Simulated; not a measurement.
# La2SBr6, r2SCAN: a self-consistent calculation at fixed positions

Program: an electronic-structure code (development build), plane waves with its own PAW datasets. The cell is a known structure type with other elements put in, at an estimated volume. It was generated, and needn't be a real material.

## Input

Lengths are in Å, energies in eV and positions fractional. Keys for the starting density, mixing and convergence are left out.

```yaml
crystal:
  lattice:
    - [0.0, 5.125164, 5.125164]
    - [5.125164, 0.0, 5.125164]
    - [5.125164, 5.125164, 0.0]
  atoms:
    - { symbol: La, position: [0.25, 0.25, 0.25] }
    - { symbol: La, position: [0.75, 0.75, 0.75] }
    - { symbol: S, position: [0.0, 0.0, 0.0] }
    - { symbol: Br, position: [0.755, 0.245, 0.245] }
    - { symbol: Br, position: [0.245, 0.755, 0.245] }
    - { symbol: Br, position: [0.245, 0.755, 0.755] }
    - { symbol: Br, position: [0.755, 0.245, 0.755] }
    - { symbol: Br, position: [0.245, 0.245, 0.755] }
    - { symbol: Br, position: [0.755, 0.755, 0.245] }
kpoints:
  mp_grid: { grid: [3, 3, 3], shift: [0.0, 0.0, 0.0] }
magnetization:
  spin_polarized: false
scf:
  occupations: { method: gaussian, width: 0.0272 }
  lower_state_search: "off"
hamiltonian:
  pseudopotentials: { kind: paw }
  xc: r2scan
basis:
  ecutwfc: 500
```

## Result

- Free energy: -30198.3942 eV per cell, -3355.3771 eV per atom (its zero depends on the PAW datasets)
- Energy extrapolated to zero smearing: -30198.3903 eV per cell
- Valence electrons: 70
- k-points at the start of the run: 4
- Spin: not polarised

Electrons near each atom are the smooth valence density's integral over a sphere (radii in Å: La 1.40, S 1.32, Br 1.40). The spheres may overlap, only waves up to 11 Å⁻¹ are summed, and the values aren't ionic charges.

| Atom | Electrons |
|---|---|
| La 1 | 8.02 |
| La 2 | 8.02 |
| S 3 | 5.32 |
| Br 4 | 6.09 |
| Br 5 | 6.09 |
| Br 6 | 6.09 |
| Br 7 | 6.09 |
| Br 8 | 6.09 |
| Br 9 | 6.09 |

Long-wave Fourier components of the smooth valence density, as its integral over the cell times exp(-iG·r), in electrons:

| h k l | d, Å | Re | Im |
|---|---|---|---|
| 0 0 1 | 5.918 | 5.74 | 0.00 |
| 0 1 0 | 5.918 | 5.74 | 0.00 |
| 1 0 0 | 5.918 | 5.74 | 0.00 |
| 1 1 1 | 5.918 | 5.74 | 0.00 |
| 0 1 1 | 5.125 | 0.71 | 0.00 |
| 1 0 1 | 5.125 | 0.71 | 0.00 |
| 1 1 0 | 5.125 | 0.71 | 0.00 |
| 1 2 1 | 3.624 | 6.01 | 0.00 |
| 2 1 1 | 3.624 | 6.01 | 0.00 |
| 0 1 -1 | 3.624 | 6.01 | 0.00 |
| 1 0 -1 | 3.624 | 6.01 | 0.00 |
| 1 1 2 | 3.624 | 6.01 | 0.00 |
| 1 -1 0 | 3.624 | 6.01 | 0.00 |
| 0 1 2 | 3.091 | 2.46 | 0.00 |

This state isn't known to be the ground state.
